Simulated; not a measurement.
# Si2Ni2Sr3, PBE: a self-consistent calculation at fixed positions

Program: an electronic-structure code (development build), plane waves with its own PAW datasets. The cell is a known structure type with other elements put in, at an estimated volume. It was generated, and needn't be a real material.

## Input

Lengths are in Å, energies in eV and positions fractional. Keys for the starting density, mixing and convergence are left out.

```yaml
crystal:
  lattice:
    - [0.0, 0.0, 4.801216]
    - [4.049938, 0.0, 0.0]
    - [2.024969, 9.448693, -2.400608]
  atoms:
    - { symbol: Si, position: [0.361, 0.639, 0.722] }
    - { symbol: Si, position: [0.639, 0.361, 0.278] }
    - { symbol: Ni, position: [0.434, 0.066, 0.868], spin: 2.0 }
    - { symbol: Ni, position: [0.566, 0.934, 0.132], spin: 2.0 }
    - { symbol: Sr, position: [0.0, 0.5, 0.0] }
    - { symbol: Sr, position: [0.185, 0.815, 0.37] }
    - { symbol: Sr, position: [0.815, 0.185, 0.63] }
kpoints:
  mp_grid: { grid: [4, 5, 2], shift: [0.0, 0.0, 0.0] }
magnetization:
  spin_polarized: true
scf:
  occupations: { method: fermi_dirac, width: 0.0321 }
hamiltonian:
  pseudopotentials: { kind: paw }
  xc: pbe
basis:
  ecutwfc: 420
```

## Result

- Free energy: -23585.5443 eV per cell, -3369.3635 eV per atom (its zero depends on the PAW datasets)
- Energy extrapolated to zero smearing: -23585.5314 eV per cell
- Valence electrons: 74
- k-points at the start of the run: 22
- Spin: collinear, with every site's spin moment under 0.01 μB

Electrons near each atom are the smooth valence density's integral over a sphere (radii in Å: Si 1.40, Ni 1.38, Sr 1.40). The spheres may overlap, only waves up to 11 Å⁻¹ are summed, and the values aren't ionic charges.

| Atom | Electrons |
|---|---|
| Si 1 | 3.19 |
| Si 2 | 3.19 |
| Ni 3 | 17.46 |
| Ni 4 | 17.46 |
| Sr 5 | 7.98 |
| Sr 6 | 8.05 |
| Sr 7 | 8.05 |

Long-wave Fourier components of the smooth valence density, as its integral over the cell times exp(-iG·r), in electrons:

| h k l | d, Å | Re | Im |
|---|---|---|---|
| 0 0 1 | 9.449 | 19.0 | 0.00 |
| 0 0 2 | 4.724 | -1.59 | 0.00 |
| 1 0 0 | 4.653 | -20.1 | 0.00 |
| 1 0 -1 | 4.653 | -20.1 | 0.00 |
| 0 1 0 | 3.960 | 24.0 | 0.00 |
| 0 1 1 | 3.960 | 24.0 | 0.00 |
| 1 0 1 | 3.818 | -11.6 | 0.00 |
| 1 0 -2 | 3.818 | -11.6 | 0.00 |
| 0 1 2 | 3.407 | -3.43 | 0.00 |
| 0 1 -1 | 3.407 | -3.43 | 0.00 |
| 0 0 3 | 3.150 | -8.27 | 0.00 |
| 1 1 0 | 3.096 | -20.5 | 0.00 |
| 1 -1 -1 | 3.096 | -20.5 | 0.00 |
| 1 0 2 | 2.970 | 26.4 | 0.00 |

This state isn't known to be the ground state.
